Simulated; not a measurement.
# Nb2Cl, PBE: a self-consistent calculation at fixed positions

Program: an electronic-structure code (development build), plane waves with its own PAW datasets. The cell is a known structure type with other elements put in, at an estimated volume. It was generated, and needn't be a real material.

## Input

Lengths are in Å, energies in eV and positions fractional. Keys for the starting density, mixing and convergence are left out.

```yaml
crystal:
  lattice:
    - [3.55816038, 0.0, 0.0]
    - [-1.77908019, 3.08145952, 0.0]
    - [0.0, 0.0, 5.66666229]
  atoms:
    - { symbol: Nb, position: [0.3333, 0.6667, 0.25201], spin: 1, spin_axis: [1.0, 0.0, 0.0] }
    - { symbol: Nb, position: [0.6667, 0.3333, 0.74799], spin: 1, spin_axis: [1.0, 0.0, 0.0] }
    - { symbol: Cl, position: [0.0, 0.0, 0.0] }
kpoints:
  mp_grid: { grid: [6, 6, 3], shift: [0.0, 0.0, 0.5] }
magnetization:
  noncollinear: true
  spin_orbit: false
  spin_spiral: { q: [-0.048, 0.371, -0.253] }
scf:
  occupations: { method: methfessel_paxton, width: 0.0135 }
hamiltonian:
  pseudopotentials: { kind: paw }
  xc: pbe
basis:
  ecutwfc: 420
```

## Result

- Free energy: -10181.7516 eV per cell, -3393.9172 eV per atom (its zero depends on the PAW datasets)
- Energy extrapolated to zero smearing: -10181.7516 eV per cell
- Valence electrons: 33
- k-points at the start of the run: 56
- Spin: spinor wavefunctions, with every site's spin moment under 0.01 μB

Electrons near each atom are the smooth valence density's integral over a sphere (radii in Å: Nb 1.40, Cl 1.28). The spheres may overlap, only waves up to 11 Å⁻¹ are summed, and the values aren't ionic charges.

| Atom | Electrons |
|---|---|
| Nb 1 | 11.16 |
| Nb 2 | 11.16 |
| Cl 3 | 6.64 |

Long-wave Fourier components of the smooth valence density, as its integral over the cell times exp(-iG·r), in electrons:

| h k l | d, Å | Re | Im |
|---|---|---|---|
| 0 0 1 | 5.667 | 5.26 | 0.00 |
| 0 1 0 | 3.082 | -3.44 | 0.00 |
| 1 0 0 | 3.082 | -3.44 | 0.00 |
| 1 -1 0 | 3.082 | -3.44 | 0.00 |
| 0 0 2 | 2.833 | -9.36 | 0.00 |
| 0 1 1 | 2.707 | 13.2 | 0.00 |
| 0 1 -1 | 2.707 | -7.34 | 0.00 |
| 1 0 1 | 2.707 | -7.34 | 0.00 |
| 1 0 -1 | 2.707 | 13.2 | 0.00 |
| 1 -1 1 | 2.707 | 13.2 | 0.00 |
| 1 -1 -1 | 2.707 | -7.34 | 0.00 |
| 0 1 2 | 2.086 | 5.63 | 0.00 |
| 0 1 -2 | 2.086 | 5.70 | 0.00 |
| 1 0 2 | 2.086 | 5.70 | 0.00 |

This state isn't known to be the ground state.
